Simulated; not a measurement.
# B2ErCo2, PBE: a self-consistent calculation at fixed positions

Program: an electronic-structure code (development build), plane waves with its own PAW datasets. The cell is strained, with displaced atoms. It was generated, and needn't be a real material.

## Input

Lengths are in Å, energies in eV and positions fractional. Keys for the starting density, mixing and convergence are left out.

```yaml
crystal:
  lattice:
    - [-0.138856, 3.414306, 0.067644]
    - [3.533119, -0.138856, 0.188627]
    - [1.453406, 1.550322, -4.566811]
  atoms:
    - { symbol: B, position: [0.370912, 0.394519, 0.255996] }
    - { symbol: B, position: [0.611735, 0.613243, 0.759562] }
    - { symbol: Er, position: [0.018455, 0.995718, 0.999902] }
    - { symbol: Co, position: [0.75269, 0.26356, 0.490782] }
    - { symbol: Co, position: [0.267765, 0.745155, 0.49151] }
kpoints:
  mp_grid: { grid: [6, 5, 4], shift: [0.5, 0.5, 0.5] }
magnetization:
  spin_polarized: false
scf:
  occupations: { method: fermi_dirac }
  lower_state_search: "off"
hamiltonian:
  pseudopotentials: { kind: paw }
  xc: pbe
basis:
  ecutwfc: 420
```

## Result

- Free energy: -22651.6880 eV per cell, -4530.3376 eV per atom (its zero depends on the PAW datasets)
- Energy extrapolated to zero smearing: -22651.3933 eV per cell
- Valence electrons: 62
- k-points at the start of the run: 60
- Spin: not polarised

Electrons near each atom are the smooth valence density's integral over a sphere (radii in Å: B 1.15, Er 1.40, Co 1.39). The spheres may overlap, only waves up to 11 Å⁻¹ are summed, and the values aren't ionic charges.

| Atom | Electrons |
|---|---|
| B 1 | 3.07 |
| B 2 | 2.87 |
| Er 3 | 20.20 |
| Co 4 | 17.39 |
| Co 5 | 17.43 |

Long-wave Fourier components of the smooth valence density, as its integral over the cell times exp(-iG·r), in electrons:

| h k l | d, Å | Re | Im |
|---|---|---|---|
| 0 0 1 | 4.672 | -11.6 | -1.66 |
| 0 1 0 | 3.408 | 11.6 | 0.53 |
| 1 0 0 | 3.245 | 11.7 | -1.83 |
| 0 1 1 | 3.175 | 14.6 | 0.61 |
| 1 0 1 | 3.153 | 14.2 | -1.76 |
| 1 -1 0 | 2.551 | -8.00 | -0.81 |
| 0 1 -1 | 2.465 | 15.1 | 0.23 |
| 1 0 -1 | 2.351 | 14.1 | -1.40 |
| 1 1 1 | 2.348 | -8.05 | -0.32 |
| 0 0 2 | 2.336 | 31.6 | 2.60 |
| 1 -1 1 | 2.282 | 32.8 | -1.28 |
| 1 0 2 | 2.248 | 11.4 | -1.41 |
| 0 1 2 | 2.214 | 11.3 | 0.10 |
| 1 -1 -1 | 2.198 | 31.5 | -3.52 |

This state isn't known to be the ground state.
